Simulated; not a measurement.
# K2As2F11, PBE: a self-consistent calculation at fixed positions

Program: an electronic-structure code (development build), plane waves with its own PAW datasets. The cell is a crystal's, with a point defect. It was generated, and needn't be a real material.

## Input

Lengths are in Å, energies in eV and positions fractional. Keys for the starting density, mixing and convergence are left out.

```yaml
crystal:
  lattice:
    - [3.689301, 6.381268, 0.139759]
    - [-3.66379, 2.165609, 2.369406]
    - [3.715188, -2.035539, 4.702894]
  atoms:
    - { symbol: K, position: [0.995483, 0.495364, 0.498955] }
    - { symbol: K, position: [0.51903, 0.501926, 0.001598] }
    - { symbol: As, position: [0.999636, 0.00023, 0.987122] }
    - { symbol: As, position: [0.485137, 0.985656, 0.517886] }
    - { symbol: F, position: [0.192151, 0.198465, 0.082577] }
    - { symbol: F, position: [0.669606, 0.215466, 0.598203] }
    - { symbol: F, position: [0.354247, 0.272574, 0.594869] }
    - { symbol: F, position: [0.847529, 0.290032, 0.074861] }
    - { symbol: F, position: [0.48876, 0.906362, 0.753737] }
    - { symbol: F, position: [0.982287, 0.913754, 0.255864] }
    - { symbol: F, position: [0.340853, 0.758368, 0.414815] }
    - { symbol: F, position: [0.847297, 0.796616, 0.906079] }
    - { symbol: F, position: [0.651432, 0.72687, 0.429772] }
    - { symbol: F, position: [0.019343, 0.054656, 0.758045] }
    - { symbol: F, position: [0.515635, 0.08986, 0.246351] }
kpoints:
  mp_grid: { grid: [3, 4, 3], shift: [0.5, 0.5, 0.5] }
magnetization:
  spin_polarized: false
scf:
  occupations: { method: fermi_dirac }
  lower_state_search: "off"
hamiltonian:
  pseudopotentials: { kind: paw }
  xc: pbe
basis:
  ecutwfc: 420
```

## Result

- Free energy: -21679.9101 eV per cell, -1445.3273 eV per atom (its zero depends on the PAW datasets)
- Energy extrapolated to zero smearing: -21679.8538 eV per cell
- Valence electrons: 125
- k-points at the start of the run: 18
- Spin: not polarised

Electrons near each atom are the smooth valence density's integral over a sphere (radii in Å: K 1.40, As 1.40, F 0.96). The spheres may overlap, only waves up to 11 Å⁻¹ are summed, and the values aren't ionic charges.

| Atom | Electrons |
|---|---|
| K 1 | 7.80 |
| K 2 | 7.81 |
| As 3 | 18.44 |
| As 4 | 18.40 |
| F 5 | 6.75 |
| F 6 | 6.76 |
| F 7 | 6.83 |
| F 8 | 6.77 |
| F 9 | 6.87 |
| F 10 | 6.72 |
| F 11 | 6.89 |
| F 12 | 7.00 |
| F 13 | 6.79 |
| F 14 | 6.99 |
| F 15 | 6.70 |

Long-wave Fourier components of the smooth valence density, as its integral over the cell times exp(-iG·r), in electrons:

| h k l | d, Å | Re | Im |
|---|---|---|---|
| 1 0 0 | 7.367 | -4.67 | 5.25 |
| 0 0 1 | 6.167 | -4.87 | 0.88 |
| 1 0 1 | 4.810 | 29.0 | 3.12 |
| 0 1 0 | 4.747 | 35.0 | -3.83 |
| 1 0 -1 | 4.651 | 32.2 | 6.62 |
| 0 1 -1 | 4.249 | 0.31 | -11.3 |
| 1 1 0 | 4.036 | -2.75 | -5.27 |
| 1 -1 0 | 3.946 | 6.58 | -0.21 |
| 2 0 0 | 3.683 | 38.9 | 8.09 |
| 1 -1 1 | 3.683 | 36.1 | 1.68 |
| 1 1 -1 | 3.678 | 29.9 | -0.61 |
| 0 1 1 | 3.411 | 4.40 | -3.26 |
| 2 0 1 | 3.211 | -1.06 | 5.28 |
| 1 1 1 | 3.139 | 25.4 | -3.56 |

This state isn't known to be the ground state.
